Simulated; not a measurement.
# Mo2S4, a composed functional: a self-consistent calculation at fixed positions

Program: an electronic-structure code (development build), plane waves with its own PAW datasets. The cell matches entry 9007660 of the Crystallography Open Database, at 1.004 times its volume per atom.

## Input

Lengths are in Å, energies in eV and positions fractional. Keys for the starting density, mixing and convergence are left out.

```yaml
crystal:
  lattice:
    - [3.164658, 0.0, 0.0]
    - [-1.582329, 2.740678, 0.0]
    - [0.0, 0.0, 12.309226]
  atoms:
    - { symbol: Mo, position: [0.33333, 0.66667, 0.25], spin: 2.0 }
    - { symbol: Mo, position: [0.66666, 0.33333, 0.75], spin: 2.0 }
    - { symbol: S, position: [0.33333, 0.66667, 0.6275] }
    - { symbol: S, position: [0.66666, 0.33333, 0.1275] }
    - { symbol: S, position: [0.33333, 0.66667, 0.8725] }
    - { symbol: S, position: [0.66667, 0.33334, 0.3725] }
kpoints:
  mp_grid: { grid: [4, 4, 1], shift: [0, 0, 0] }
magnetization:
  spin_polarized: true
scf:
  occupations: { method: fermi_dirac }
hamiltonian:
  pseudopotentials: { kind: paw }
  xc:
    exchange: pbe
    correlation: pbe
    exx: [{ coeff: 0.168, omega: 0.881 }, { coeff: 0.087 }]
basis:
  ecutwfc: 420
```

## Result

The hybrid ran on the mesh above. Its free energy and density were then corrected to a 7×7×2 mesh, by adding the change that a PBE run showed between the two meshes.

- Free energy: -13529.4365 eV per cell, -2254.9061 eV per atom (its zero depends on the PAW datasets)
- Valence electrons: 52
- k-points at the start of the run: 4
- Spin: collinear, with every site's spin moment under 0.01 μB

Electrons near each atom are the smooth valence density's integral over a sphere (radii in Å: Mo 1.40, S 1.32). The spheres may overlap, only waves up to 11 Å⁻¹ are summed, and the values aren't ionic charges.

| Atom | Electrons |
|---|---|
| Mo 1 | 13.06 |
| Mo 2 | 13.06 |
| S 3 | 5.56 |
| S 4 | 5.56 |
| S 5 | 5.56 |
| S 6 | 5.56 |

Long-wave Fourier components of the smooth valence density, as its integral over the cell times exp(-iG·r), in electrons:

| h k l | d, Å | Re | Im |
|---|---|---|---|
| 0 0 2 | 6.155 | -24.4 | 0.00 |
| 0 0 4 | 3.077 | 5.04 | 0.00 |
| 1 0 0 | 2.741 | -11.4 | 0.00 |
| 1 -1 0 | 2.741 | -11.4 | 0.00 |
| 0 1 0 | 2.741 | -11.4 | 0.00 |
| 1 0 1 | 2.675 | -6.46 | 0.00 |
| 1 0 -1 | 2.675 | 6.46 | 0.00 |
| 1 -1 1 | 2.675 | 6.46 | 0.00 |
| 1 -1 -1 | 2.675 | -6.46 | 0.00 |
| 0 1 1 | 2.675 | 6.46 | 0.00 |
| 0 1 -1 | 2.675 | -6.46 | 0.00 |
| 1 0 2 | 2.504 | 6.28 | 0.00 |
| 1 0 -2 | 2.504 | 6.28 | 0.00 |
| 1 -1 2 | 2.504 | 6.28 | 0.00 |

This state isn't known to be the ground state.
